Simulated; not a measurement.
# Ge4Ag4Ba2, r2SCAN: a self-consistent calculation at fixed positions

Program: an electronic-structure code (development build), plane waves with its own PAW datasets. The cell is strained, with displaced atoms. It was generated, and needn't be a real material.

## Input

Lengths are in Å, energies in eV and positions fractional. Keys for the starting density, mixing and convergence are left out.

```yaml
crystal:
  lattice:
    - [-2.449252, 7.09753, 5.38458]
    - [4.670916, -0.012929, -0.080889]
    - [2.423394, 2.409179, -5.451358]
  atoms:
    - { symbol: Ge, position: [0.188006, 0.357307, 0.471174] }
    - { symbol: Ge, position: [0.7073, 0.377366, 0.94963] }
    - { symbol: Ge, position: [0.299652, 0.638836, 0.062064] }
    - { symbol: Ge, position: [0.822262, 0.652159, 0.558162] }
    - { symbol: Ag, position: [0.375478, 0.233656, 0.902007] }
    - { symbol: Ag, position: [0.880197, 0.297479, 0.344903] }
    - { symbol: Ag, position: [0.12999, 0.784326, 0.650566] }
    - { symbol: Ag, position: [0.61315, 0.732923, 0.123722] }
    - { symbol: Ba, position: [0.986309, 0.021385, 0.991585] }
    - { symbol: Ba, position: [0.503524, 0.992518, 0.468682] }
kpoints:
  mp_grid: { grid: [2, 4, 3], shift: [0.5, 0.0, 0.5] }
magnetization:
  spin_polarized: false
scf:
  occupations: { method: fermi_dirac }
  lower_state_search: "off"
hamiltonian:
  pseudopotentials: { kind: paw }
  xc: r2scan
basis:
  ecutwfc: 500
```

## Result

- Free energy: -59559.1291 eV per cell, -5955.9129 eV per atom (its zero depends on the PAW datasets)
- Energy extrapolated to zero smearing: -59559.0694 eV per cell
- Valence electrons: 152
- k-points at the start of the run: 12
- Spin: not polarised

Electrons near each atom are the smooth valence density's integral over a sphere (radii in Å: Ge 1.40, Ag 1.40, Ba 1.40). The spheres may overlap, only waves up to 11 Å⁻¹ are summed, and the values aren't ionic charges.

| Atom | Electrons |
|---|---|
| Ge 1 | 12.88 |
| Ge 2 | 12.89 |
| Ge 3 | 12.92 |
| Ge 4 | 12.84 |
| Ag 5 | 18.11 |
| Ag 6 | 18.18 |
| Ag 7 | 18.20 |
| Ag 8 | 18.07 |
| Ba 9 | 7.37 |
| Ba 10 | 7.37 |

Long-wave Fourier components of the smooth valence density, as the integral over the cell of the density times exp(-iG·r), in electrons:

| h k l | d, Å | Re | Im |
|---|---|---|---|
| 1 0 0 | 8.652 | 2.30 | -1.01 |
| 0 0 1 | 5.774 | 6.11 | -2.05 |
| 1 0 -1 | 5.391 | -54.0 | -3.80 |
| 1 0 1 | 4.372 | -15.8 | 4.52 |
| 1 -1 -1 | 4.340 | -25.2 | -4.01 |
| 2 0 0 | 4.326 | -20.8 | 2.71 |
| 0 1 0 | 4.231 | -19.5 | 1.04 |
| 0 1 1 | 4.134 | -4.40 | 4.27 |
| 1 -1 0 | 4.104 | -1.78 | -5.19 |
| 2 0 -1 | 3.907 | -6.54 | 7.50 |
| 2 -1 -1 | 3.667 | -5.72 | 4.21 |
| 1 1 0 | 3.557 | -2.32 | -8.56 |
| 2 -1 0 | 3.341 | -5.52 | -4.02 |
| 1 1 1 | 3.321 | -4.37 | 1.22 |

This state isn't known to be the ground state.
